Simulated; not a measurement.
# In2LiRu, r2SCAN with spin-orbit coupling: a self-consistent calculation at fixed positions

Program: an electronic-structure code (development build), plane waves with its own PAW datasets. The cell is strained, with displaced atoms. It was generated, and needn't be a real material.

## Input

Lengths are in Å, energies in eV and positions fractional. Keys for the starting density, mixing and convergence are left out.

```yaml
crystal:
  lattice:
    - [0.050299, 3.312557, 3.426084]
    - [3.139844, 0.143779, 3.332605]
    - [3.253306, 3.33254, 0.030316]
  atoms:
    - { symbol: In, position: [0.241729, 0.259005, 0.262356] }
    - { symbol: In, position: [0.72823, 0.745219, 0.771182] }
    - { symbol: Li, position: [0.97617, 0.001679, 0.054059] }
    - { symbol: Ru, position: [0.466531, 0.498132, 0.52155], spin: 2, spin_axis: [0.69853, 0.71555, 0.00651] }
kpoints:
  mp_grid: { grid: [5, 5, 5], shift: [0.5, 0.5, 0.5] }
magnetization:
  noncollinear: true
  spin_orbit: true
scf:
  occupations: { method: gaussian, width: 0.0619 }
hamiltonian:
  pseudopotentials: { kind: paw_fr }
  xc: r2scan
basis:
  ecutwfc: 500
```

## Result

- Free energy: -17294.4609 eV per cell, -4323.6152 eV per atom (its zero depends on the PAW datasets)
- Energy extrapolated to zero smearing: -17294.4591 eV per cell
- Valence electrons: 45
- k-points at the start of the run: 125
- Spin: spinor wavefunctions, with every site's spin moment under 0.01 μB

Electrons near each atom are the smooth valence density's integral over a sphere (radii in Å: In 1.40, Li 1.40, Ru 1.40). The spheres may overlap, only waves up to 11 Å⁻¹ are summed, and the values aren't ionic charges.

| Atom | Electrons |
|---|---|
| In 1 | 11.57 |
| In 2 | 11.57 |
| Li 3 | 2.87 |
| Ru 4 | 15.14 |

Long-wave Fourier components of the smooth valence density, as its integral over the cell times exp(-iG·r), in electrons:

| h k l | d, Å | Re | Im |
|---|---|---|---|
| 1 1 1 | 3.849 | -8.57 | -1.50 |
| 0 0 1 | 3.806 | -9.07 | 0.80 |
| 1 0 0 | 3.765 | -10.0 | -2.19 |
| 0 1 0 | 3.627 | -10.0 | -0.15 |
| 1 1 0 | 3.362 | -4.07 | 1.31 |
| 1 0 1 | 3.246 | -3.88 | 0.59 |
| 0 1 1 | 3.168 | -3.82 | -0.05 |
| 2 1 1 | 2.381 | 20.5 | 2.92 |
| 1 0 -1 | 2.330 | 19.6 | 5.49 |
| 1 1 2 | 2.328 | 20.1 | -2.67 |
| 0 1 -1 | 2.292 | 19.8 | 2.59 |
| 1 2 1 | 2.282 | 19.8 | -0.06 |
| 1 -1 0 | 2.211 | 18.9 | 2.74 |
| 2 1 0 | 2.033 | -2.70 | -1.84 |

This state isn't known to be the ground state.
